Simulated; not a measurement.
# CdF2, PBE: a self-consistent calculation at fixed positions

Program: an electronic-structure code (development build), plane waves with its own PAW datasets. The cell is a slab in vacuum. It was generated, and needn't be a real material.

## Input

Lengths are in Å, energies in eV and positions fractional. Keys for the starting density, mixing and convergence are left out.

```yaml
crystal:
  lattice:
    - [3.814616, 0.0, 0.0]
    - [0.044022, -5.324169, 0.0]
    - [0.0, 0.0, 17.01702057]
  atoms:
    - { symbol: Cd, position: [0.249596, 0.255304, 0.49914119] }
    - { symbol: F, position: [0.748434, 0.499651, 0.50085881] }
    - { symbol: F, position: [0.752811, 0.990896, 0.49933528] }
kpoints:
  mp_grid: { grid: [5, 4, 1], shift: [0.5, 0.0, 0.0] }
magnetization:
  spin_polarized: false
scf:
  occupations: { method: fermi_dirac }
hamiltonian:
  pseudopotentials: { kind: paw }
  xc: pbe
basis:
  ecutwfc: 420
efield:
  axis: 3
  dipole_correction: true
```

## Result

- Free energy: -9870.4856 eV per cell, -3290.1619 eV per atom (its zero depends on the PAW datasets)
- Energy extrapolated to zero smearing: -9870.4856 eV per cell
- Valence electrons: 34
- k-points at the start of the run: 11
- Spin: not polarised

Electrons near each atom are the smooth valence density's integral over a sphere (radii in Å: Cd 1.40, F 0.96). The spheres may overlap, only waves up to 11 Å⁻¹ are summed, and the values aren't ionic charges.

| Atom | Electrons |
|---|---|
| Cd 1 | 18.35 |
| F 2 | 6.61 |
| F 3 | 6.59 |

Long-wave Fourier components of the smooth valence density, as its integral over the cell times exp(-iG·r), in electrons:

| h k l | d, Å | Re | Im |
|---|---|---|---|
| 0 0 1 | 17.017 | -33.6 | -0.09 |
| 0 0 2 | 8.508 | 32.5 | 0.18 |
| 0 0 3 | 5.672 | -30.8 | -0.26 |
| 0 1 0 | 5.324 | -0.56 | -16.5 |
| 0 1 1 | 5.081 | 0.46 | 16.3 |
| 0 1 -1 | 5.081 | 0.64 | 16.4 |
| 0 1 2 | 4.513 | -0.36 | -15.7 |
| 0 1 -2 | 4.513 | -0.71 | -16.0 |
| 0 0 4 | 4.254 | 28.6 | 0.32 |
| 0 1 3 | 3.882 | 0.27 | 14.9 |
| 0 1 -3 | 3.882 | 0.76 | 15.2 |
| 1 0 0 | 3.814 | 0.09 | -2.77 |
| 1 0 1 | 3.722 | -0.17 | 2.75 |
| 1 0 -1 | 3.722 | 0.00 | 2.75 |

This state isn't known to be the ground state.
